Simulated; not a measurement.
# O2Ho2S, PBE +U: a self-consistent calculation at fixed positions

Program: an electronic-structure code (development build), plane waves with its own PAW datasets. The cell is a known structure type with other elements put in, at an estimated volume. It was generated, and needn't be a real material.

## Input

Lengths are in Å, energies in eV and positions fractional. Keys for the starting density, mixing and convergence are left out.

```yaml
crystal:
  lattice:
    - [3.74334947, 0.0, 0.0]
    - [-1.87167474, 3.2418373, 0.0]
    - [0.0, 0.0, 6.65287701]
  atoms:
    - { symbol: O, position: [0.3333, 0.6667, 0.62] }
    - { symbol: O, position: [0.6667, 0.3333, 0.38] }
    - { symbol: Ho, position: [0.3333, 0.6667, 0.29], spin: 4.0 }
    - { symbol: Ho, position: [0.6667, 0.3333, 0.71], spin: -4.0 }
    - { symbol: S, position: [0.0, 0.0, 0.0] }
kpoints:
  mp_grid: { grid: [6, 6, 3], shift: [0.0, 0.0, 0.5] }
magnetization:
  spin_polarized: true
scf:
  occupations: { method: fermi_dirac }
hamiltonian:
  pseudopotentials: { kind: paw }
  xc: pbe
  hubbard:
    projectors: all-electron-ortho-atomic
    sites: [{ species: Ho, l: f, u_eff: 6.29 }]
basis:
  ecutwfc: 420
```

## Result

- Free energy: -24684.7684 eV per cell, -4936.9537 eV per atom (its zero depends on the PAW datasets)
- Energy extrapolated to zero smearing: -24684.7684 eV per cell
- Valence electrons: 60
- k-points at the start of the run: 56 (the crystal's symmetry wasn't imposed)
- Spin: collinear
- Total spin moment of the cell: about 0.0 μB

Electrons near each atom are the smooth valence density's integral over a sphere (radii in Å: O 0.95, Ho 1.40, S 1.32). The spheres may overlap, only waves up to 11 Å⁻¹ are summed, and the values aren't ionic charges. The spin moments are the program's own, from other spheres that don't overlap.

| Atom | Electrons | Spin moment, μB |
|---|---|---|
| O 1 | 5.77 | 0.01 |
| O 2 | 5.77 | -0.01 |
| Ho 3 | 18.95 | 3.93 |
| Ho 4 | 18.95 | -3.93 |
| S 5 | 5.44 | 0.00 |

Long-wave Fourier components of the smooth valence density, as its integral over the cell times exp(-iG·r), in electrons:

| h k l | d, Å | Re | Im |
|---|---|---|---|
| 0 0 1 | 6.653 | -12.4 | 0.00 |
| 0 0 2 | 3.326 | -21.3 | 0.00 |
| 0 1 0 | 3.242 | -15.9 | 0.00 |
| 1 -1 0 | 3.242 | -15.9 | 0.00 |
| 1 0 0 | 3.242 | -15.9 | 0.00 |
| 0 1 1 | 2.914 | 25.9 | 0.00 |
| 0 1 -1 | 2.914 | -7.59 | 0.00 |
| 1 -1 1 | 2.914 | 25.9 | 0.00 |
| 1 -1 -1 | 2.914 | -7.58 | 0.00 |
| 1 0 1 | 2.914 | -7.59 | 0.00 |
| 1 0 -1 | 2.914 | 25.9 | 0.00 |
| 0 1 2 | 2.322 | 7.98 | 0.00 |
| 0 1 -2 | 2.322 | 13.5 | 0.00 |
| 1 -1 2 | 2.322 | 7.99 | 0.00 |

This state isn't known to be the ground state. An open f shell has many self-consistent states, and a run often ends in a higher one.
